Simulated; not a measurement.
# Hg3Ge2S8Cs2, LDA: a self-consistent calculation at fixed positions

Program: an electronic-structure code (development build), plane waves with its own PAW datasets. The cell is a known structure type with other elements put in, then strained and with its atoms displaced. It was generated, and needn't be a real material.

## Input

Lengths are in Å, energies in eV and positions fractional. Keys for the starting density, mixing and convergence are left out.

```yaml
crystal:
  lattice:
    - [4.92575, 4.312364, 0.020525]
    - [4.90971, -4.293957, 0.033341]
    - [0.74677, 0.016264, -9.723419]
  atoms:
    - { symbol: Hg, position: [0.643724, 0.359937, 0.494934] }
    - { symbol: Hg, position: [0.166444, 0.834701, 0.497317] }
    - { symbol: Hg, position: [0.467391, 0.52024, 0.001431] }
    - { symbol: Ge, position: [0.105697, 0.427669, 0.272174] }
    - { symbol: Ge, position: [0.575589, 0.88988, 0.723131] }
    - { symbol: S, position: [0.236534, 0.272311, 0.460609] }
    - { symbol: S, position: [0.727541, 0.781518, 0.540474] }
    - { symbol: S, position: [0.248296, 0.27908, 0.081742] }
    - { symbol: S, position: [0.716869, 0.749736, 0.912853] }
    - { symbol: S, position: [0.762489, 0.399919, 0.263805] }
    - { symbol: S, position: [0.59469, 0.244617, 0.742835] }
    - { symbol: S, position: [0.163454, 0.766499, 0.257516] }
    - { symbol: S, position: [0.242466, 0.837988, 0.740149] }
    - { symbol: Cs, position: [0.635689, 0.937465, 0.228321] }
    - { symbol: Cs, position: [0.064112, 0.373188, 0.765852] }
kpoints:
  mp_grid: { grid: [3, 3, 2], shift: [0.5, 0.5, 0.0] }
magnetization:
  spin_polarized: false
scf:
  occupations: { method: fermi_dirac }
  lower_state_search: "off"
hamiltonian:
  pseudopotentials: { kind: paw }
  xc: lda
basis:
  ecutwfc: 420
```

## Result

- Free energy: -66972.5094 eV per cell, -4464.8340 eV per atom (its zero depends on the PAW datasets)
- Energy extrapolated to zero smearing: -66972.5093 eV per cell
- Valence electrons: 154
- k-points at the start of the run: 10
- Spin: not polarised

Electrons near each atom are the smooth valence density's integral over a sphere (radii in Å: Hg 1.40, Ge 1.40, S 1.32, Cs 1.40). The spheres may overlap, only waves up to 11 Å⁻¹ are summed, and the values aren't ionic charges.

| Atom | Electrons |
|---|---|
| Hg 1 | 18.59 |
| Hg 2 | 18.59 |
| Hg 3 | 18.60 |
| Ge 4 | 13.28 |
| Ge 5 | 13.42 |
| S 6 | 5.27 |
| S 7 | 5.37 |
| S 8 | 5.35 |
| S 9 | 5.31 |
| S 10 | 5.34 |
| S 11 | 5.24 |
| S 12 | 5.29 |
| S 13 | 5.30 |
| Cs 14 | 6.71 |
| Cs 15 | 6.72 |

Long-wave Fourier components of the smooth valence density, as its integral over the cell times exp(-iG·r), in electrons:

| h k l | d, Å | Re | Im |
|---|---|---|---|
| 0 0 1 | 9.727 | -23.8 | -0.87 |
| 1 0 0 | 6.481 | -21.2 | -6.20 |
| 0 1 0 | 6.458 | -21.4 | 5.43 |
| 1 0 1 | 5.520 | -24.7 | -19.0 |
| 0 1 1 | 5.494 | -25.9 | 17.0 |
| 1 0 -1 | 5.275 | -4.58 | 15.3 |
| 0 1 -1 | 5.273 | -4.49 | -16.9 |
| 1 1 0 | 4.905 | 10.8 | 1.10 |
| 0 0 2 | 4.864 | 10.2 | 0.58 |
| 1 1 1 | 4.511 | -6.57 | 0.30 |
| 1 -1 0 | 4.303 | -4.92 | -0.73 |
| 1 1 -1 | 4.260 | -19.4 | 2.68 |
| 1 0 2 | 3.986 | -15.6 | 4.13 |
| 0 1 2 | 3.971 | -13.5 | -6.49 |

This state isn't known to be the ground state.
